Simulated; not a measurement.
# Be17O18, r2SCAN +U: a self-consistent calculation at fixed positions

Program: an electronic-structure code (development build), plane waves with its own PAW datasets. The cell is a crystal's, with a point defect. It was generated, and needn't be a real material.

## Input

Lengths are in Å, energies in eV and positions fractional. Keys for the starting density, mixing and convergence are left out.

```yaml
crystal:
  lattice:
    - [8.14828792, 0.0, 0.0]
    - [-4.07414396, 7.05662433, 0.0]
    - [0.0, 0.0, 4.38649499]
  atoms:
    - { symbol: Be, position: [0.111111111, 0.222222222, 0.0] }
    - { symbol: Be, position: [0.111111111, 0.555555556, 0.0] }
    - { symbol: Be, position: [0.444444444, 0.888888889, 0.0] }
    - { symbol: Be, position: [0.444444444, 0.222222222, 0.0] }
    - { symbol: Be, position: [0.444444444, 0.555555556, 0.0] }
    - { symbol: Be, position: [0.770118885, 0.896547781, 0.008340534] }
    - { symbol: Be, position: [0.777777778, 0.222222222, 0.0] }
    - { symbol: Be, position: [0.770118885, 0.540237771, 0.008340534] }
    - { symbol: Be, position: [0.229881115, 0.770118885, 0.508340534] }
    - { symbol: Be, position: [0.229881115, 0.126428896, 0.508340534] }
    - { symbol: Be, position: [0.222222222, 0.444444444, 0.5] }
    - { symbol: Be, position: [0.555555556, 0.777777778, 0.5] }
    - { symbol: Be, position: [0.555555556, 0.111111111, 0.5] }
    - { symbol: Be, position: [0.555555556, 0.444444444, 0.5] }
    - { symbol: Be, position: [0.872498374, 0.76958252, 0.482382629] }
    - { symbol: Be, position: [0.888888889, 0.111111111, 0.5] }
    - { symbol: Be, position: [0.888888889, 0.444444444, 0.5] }
    - { symbol: O, position: [0.111111111, 0.888888889, 0.379], spin: 1.0 }
    - { symbol: O, position: [0.111111111, 0.222222222, 0.379] }
    - { symbol: O, position: [0.111111111, 0.555555556, 0.379] }
    - { symbol: O, position: [0.444444444, 0.888888889, 0.379] }
    - { symbol: O, position: [0.444444444, 0.222222222, 0.379] }
    - { symbol: O, position: [0.444444444, 0.555555556, 0.379] }
    - { symbol: O, position: [0.777777778, 0.888888889, 0.379] }
    - { symbol: O, position: [0.777777778, 0.222222222, 0.379] }
    - { symbol: O, position: [0.777777778, 0.555555556, 0.379] }
    - { symbol: O, position: [0.222222222, 0.777777778, 0.879] }
    - { symbol: O, position: [0.222222222, 0.111111111, 0.879] }
    - { symbol: O, position: [0.222222222, 0.444444444, 0.879] }
    - { symbol: O, position: [0.555555556, 0.777777778, 0.879] }
    - { symbol: O, position: [0.555555556, 0.111111111, 0.879] }
    - { symbol: O, position: [0.555555556, 0.444444444, 0.879] }
    - { symbol: O, position: [0.888888889, 0.777777778, 0.879], spin: 1.0 }
    - { symbol: O, position: [0.888888889, 0.111111111, 0.879] }
    - { symbol: O, position: [0.888888889, 0.444444444, 0.879] }
kpoints:
  mp_grid: { grid: [3, 3, 4], shift: [0.0, 0.0, 0.5] }
magnetization:
  spin_polarized: true
scf:
  occupations: { method: fermi_dirac }
hamiltonian:
  pseudopotentials: { kind: paw }
  xc: r2scan
  hubbard:
    projectors: all-electron-ortho-atomic
    sites: [{ species: O, l: p, u_eff: 6.33 }]
basis:
  ecutwfc: 500
```

## Result

- Free energy: -11849.8695 eV per cell, -338.5677 eV per atom (its zero depends on the PAW datasets)
- Energy extrapolated to zero smearing: -11849.8695 eV per cell
- Valence electrons: 142
- k-points at the start of the run: 12
- Spin: collinear
- Total spin moment of the cell: about 2.0 μB

Electrons near each atom are the smooth valence density's integral over a sphere (radii in Å: Be 1.31, O 0.95). The spheres may overlap, only waves up to 11 Å⁻¹ are summed, and the values aren't ionic charges. The spin moments are the program's own, from other spheres that don't overlap.

| Atom | Electrons | Spin moment, μB |
|---|---|---|
| Be 1 | 4.27 | 0.00 |
| Be 2 | 4.27 | 0.00 |
| Be 3 | 4.26 | 0.00 |
| Be 4 | 4.26 | 0.00 |
| Be 5 | 4.26 | 0.00 |
| Be 6 | 4.29 | 0.00 |
| Be 7 | 4.29 | 0.00 |
| Be 8 | 4.29 | 0.00 |
| Be 9 | 4.29 | 0.00 |
| Be 10 | 4.29 | 0.00 |
| Be 11 | 4.27 | 0.00 |
| Be 12 | 4.28 | 0.00 |
| Be 13 | 4.26 | 0.00 |
| Be 14 | 4.28 | 0.00 |
| Be 15 | 4.28 | 0.00 |
| Be 16 | 4.25 | 0.00 |
| Be 17 | 4.25 | 0.00 |
| O 18 | 5.56 | 0.74 |
| O 19 | 6.03 | 0.00 |
| O 20 | 6.03 | 0.00 |
| O 21 | 6.03 | 0.00 |
| O 22 | 6.03 | 0.00 |
| O 23 | 6.02 | 0.00 |
| O 24 | 6.05 | 0.00 |
| O 25 | 6.02 | 0.00 |
| O 26 | 6.05 | 0.00 |
| O 27 | 5.94 | 0.04 |
| O 28 | 5.94 | 0.04 |
| O 29 | 6.02 | 0.00 |
| O 30 | 6.03 | 0.01 |
| O 31 | 6.02 | 0.00 |
| O 32 | 6.03 | 0.01 |
| O 33 | 5.56 | 0.74 |
| O 34 | 6.03 | 0.00 |
| O 35 | 6.03 | 0.00 |

Long-wave Fourier components of the smooth valence density, as its integral over the cell times exp(-iG·r), in electrons:

| h k l | d, Å | Re | Im |
|---|---|---|---|
| 1 0 0 | 7.057 | -1.65 | 0.71 |
| 0 1 0 | 7.057 | -1.35 | -1.48 |
| 1 -1 0 | 7.057 | -0.60 | 1.91 |
| 0 0 1 | 4.386 | -0.80 | 0.01 |
| 1 1 0 | 4.074 | -1.02 | -0.32 |
| 2 -1 0 | 4.074 | 0.23 | 1.05 |
| 1 -2 0 | 4.074 | 0.93 | 1.61 |
| 1 0 1 | 3.725 | 0.03 | 0.05 |
| 1 0 -1 | 3.725 | -1.04 | 0.16 |
| 0 1 1 | 3.725 | -0.10 | -0.42 |
| 0 1 -1 | 3.725 | -0.49 | -0.76 |
| 1 -1 1 | 3.725 | -0.32 | 0.29 |
| 1 -1 -1 | 3.725 | -0.42 | 0.80 |
| 2 0 0 | 3.528 | -0.56 | 0.61 |

This state isn't known to be the ground state.
